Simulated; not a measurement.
# CmO2, r2SCAN: a self-consistent calculation at fixed positions

Program: an electronic-structure code (development build), plane waves with its own PAW datasets. The cell is strained, with displaced atoms. It was generated, and needn't be a real material.

## Input

Lengths are in Å, energies in eV and positions fractional. Keys for the starting density, mixing and convergence are left out.

```yaml
crystal:
  lattice:
    - [0.026232, 2.71383, 2.880083]
    - [2.750081, 0.041231, 2.865083]
    - [2.691545, 2.640295, 0.099767]
  atoms:
    - { symbol: Cm, position: [0.988547, 0.004753, 0.000721] }
    - { symbol: O, position: [0.258461, 0.242416, 0.279227] }
    - { symbol: O, position: [0.779599, 0.703788, 0.736506] }
kpoints:
  mp_grid: { grid: [6, 6, 6], shift: [0.0, 0.5, 0.0] }
magnetization:
  spin_polarized: false
scf:
  occupations: { method: fermi_dirac }
  lower_state_search: standard
hamiltonian:
  pseudopotentials: { kind: paw }
  xc: r2scan
basis:
  ecutwfc: 500
```

## Result

- Free energy: -17335.4139 eV per cell, -5778.4713 eV per atom (its zero depends on the PAW datasets)
- Energy extrapolated to zero smearing: -17335.3588 eV per cell
- Valence electrons: 30
- k-points at the start of the run: 108
- Spin: not polarised

Electrons near each atom are the smooth valence density's integral over a sphere (radii in Å: Cm 1.40, O 0.95). The spheres may overlap, only waves up to 11 Å⁻¹ are summed, and the values aren't ionic charges.

| Atom | Electrons |
|---|---|
| Cm 1 | 15.47 |
| O 2 | 5.69 |
| O 3 | 5.70 |

Long-wave Fourier components of the smooth valence density, as the integral over the cell of the density times exp(-iG·r), in electrons:

| h k l | d, Å | Re | Im |
|---|---|---|---|
| 1 1 1 | 3.209 | 12.0 | 0.39 |
| 1 0 0 | 3.172 | 10.7 | 0.65 |
| 0 1 0 | 3.148 | 8.90 | -0.48 |
| 0 0 1 | 3.060 | 8.52 | 0.01 |
| 1 1 0 | 2.820 | 0.20 | -0.06 |
| 0 1 1 | 2.707 | 0.38 | -1.28 |
| 1 0 1 | 2.655 | 0.12 | 1.97 |
| 1 2 1 | 1.984 | 10.9 | 1.00 |
| 2 1 1 | 1.975 | 11.1 | -0.12 |
| 1 0 -1 | 1.923 | 10.6 | 0.00 |
| 1 -1 0 | 1.908 | 10.2 | -1.08 |
| 0 1 -1 | 1.893 | 10.3 | 1.09 |
| 1 1 2 | 1.883 | 10.0 | -0.10 |
| 2 2 1 | 1.718 | 2.73 | 0.26 |

This state isn't known to be the ground state. Spin polarisation was switched off, and a magnetic state may lie much lower.
